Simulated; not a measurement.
# CeFe5, PBE: a self-consistent calculation at fixed positions

Program: an electronic-structure code (development build), plane waves with its own PAW datasets. The cell matches entry 1524975 of the Crystallography Open Database, at 1.041 times its volume per atom.

## Input

Lengths are in Å, energies in eV and positions fractional. Keys for the starting density, mixing and convergence are left out.

```yaml
crystal:
  lattice:
    - [2.462521, 4.265207, 0.0]
    - [-2.462521, 4.265207, 0.0]
    - [0.0, 0.0, 4.053532]
  atoms:
    - { symbol: Ce, position: [0.0, 0.0, 0.0] }
    - { symbol: Fe, position: [0.3333, 0.3334, 0.0] }
    - { symbol: Fe, position: [0.6666, 0.6667, 0.0] }
    - { symbol: Fe, position: [0.5, 0.5, 0.5] }
    - { symbol: Fe, position: [0.5, 0.0, 0.5] }
    - { symbol: Fe, position: [0.0, 0.5, 0.5] }
kpoints:
  mp_grid: { grid: [4, 4, 5], shift: [0.0, 0.0, 0.0] }
magnetization:
  spin_polarized: false
scf:
  occupations: { method: fermi_dirac }
  lower_state_search: "off"
hamiltonian:
  pseudopotentials: { kind: paw }
  xc: pbe
basis:
  ecutwfc: 420
```

## Result

- Free energy: -28976.9600 eV per cell, -4829.4933 eV per atom (its zero depends on the PAW datasets)
- Energy extrapolated to zero smearing: -28976.6815 eV per cell
- Valence electrons: 92
- k-points at the start of the run: 21
- Spin: not polarised

Electrons near each atom are the smooth valence density's integral over a sphere (radii in Å: Ce 1.40, Fe 1.40). The spheres may overlap, only waves up to 11 Å⁻¹ are summed, and the values aren't ionic charges.

| Atom | Electrons |
|---|---|
| Ce 1 | 9.46 |
| Fe 2 | 16.00 |
| Fe 3 | 16.00 |
| Fe 4 | 16.01 |
| Fe 5 | 16.02 |
| Fe 6 | 16.02 |

Long-wave Fourier components of the smooth valence density, as its integral over the cell times exp(-iG·r), in electrons:

| h k l | d, Å | Re | Im |
|---|---|---|---|
| 0 1 0 | 4.265 | -19.5 | 0.00 |
| 1 0 0 | 4.265 | -19.5 | 0.00 |
| 1 1 0 | 4.265 | -19.5 | 0.00 |
| 0 0 1 | 4.053 | -6.25 | 0.00 |
| 0 1 1 | 2.938 | 4.37 | 0.00 |
| 0 1 -1 | 2.938 | 4.37 | 0.00 |
| 1 0 1 | 2.938 | 4.37 | 0.00 |
| 1 0 -1 | 2.938 | 4.37 | 0.00 |
| 1 1 1 | 2.938 | 4.37 | 0.00 |
| 1 1 -1 | 2.938 | 4.37 | 0.00 |
| 1 -1 0 | 2.462 | 12.9 | 0.01 |
| 1 2 0 | 2.462 | 12.9 | -0.01 |
| 2 1 0 | 2.462 | 12.9 | 0.01 |
| 0 2 0 | 2.133 | 19.6 | 0.01 |

This state isn't known to be the ground state.
